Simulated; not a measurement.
# CrOs, a composed functional: a self-consistent calculation at fixed positions

Program: an electronic-structure code (development build), plane waves with its own PAW datasets. The cell is a known structure type with other elements put in, then strained and with its atoms displaced. It was generated, and needn't be a real material.

## Input

Lengths are in Å, energies in eV and positions fractional. Keys for the starting density, mixing and convergence are left out.

```yaml
crystal:
  lattice:
    - [2.861298, -0.006633, -0.001394]
    - [-0.006633, 2.85909, 0.00226]
    - [-0.001394, 0.00226, 2.845568]
  atoms:
    - { symbol: Cr, position: [0.500368, 0.494727, 0.497645] }
    - { symbol: Os, position: [0.994421, 0.961508, 0.023144] }
kpoints:
  mp_grid: { grid: [4, 4, 4], shift: [0, 0, 0] }
magnetization:
  spin_polarized: false
scf:
  occupations: { method: fermi_dirac, width: 0.0184 }
hamiltonian:
  pseudopotentials: { kind: paw }
  xc:
    exchange: pbe
    correlation: pbe
    exx: { coeff: 0.451, omega: 0.285 }
basis:
  ecutwfc: 420
```

## Result

The hybrid ran on the mesh above. Its free energy and density were then corrected to a 6×6×6 mesh, by adding the change that a PBE run showed between the two meshes.

- Free energy: -14760.7937 eV per cell, -7380.3969 eV per atom (its zero depends on the PAW datasets)
- Valence electrons: 30
- k-points at the start of the run: 36
- Spin: not polarised

Electrons near each atom are the smooth valence density's integral over a sphere (radii in Å: Cr 1.40, Os 1.40). The spheres may overlap, only waves up to 11 Å⁻¹ are summed, and the values aren't ionic charges.

| Atom | Electrons |
|---|---|
| Cr 1 | 14.60 |
| Os 2 | 15.52 |

Long-wave Fourier components of the smooth valence density, as its integral over the cell times exp(-iG·r), in electrons:

| h k l | d, Å | Re | Im |
|---|---|---|---|
| 1 0 0 | 2.861 | -0.49 | 0.33 |
| 0 1 0 | 2.859 | -0.71 | 1.78 |
| 0 0 1 | 2.846 | -0.57 | -1.39 |
| 1 -1 0 | 2.027 | 11.6 | -1.29 |
| 1 0 -1 | 2.019 | 11.6 | 0.81 |
| 0 1 1 | 2.018 | 11.6 | 0.81 |
| 1 1 0 | 2.018 | 11.5 | 1.60 |
| 1 0 1 | 2.017 | 11.6 | -0.48 |
| 0 1 -1 | 2.015 | 11.3 | 2.04 |
| 1 -1 -1 | 1.653 | -1.85 | 0.05 |
| 1 -1 1 | 1.650 | -2.05 | -1.01 |
| 1 1 1 | 1.646 | -1.87 | 0.19 |
| 1 1 -1 | 1.646 | -2.14 | 1.25 |
| 2 0 0 | 1.431 | 6.10 | 0.13 |

This state isn't known to be the ground state.
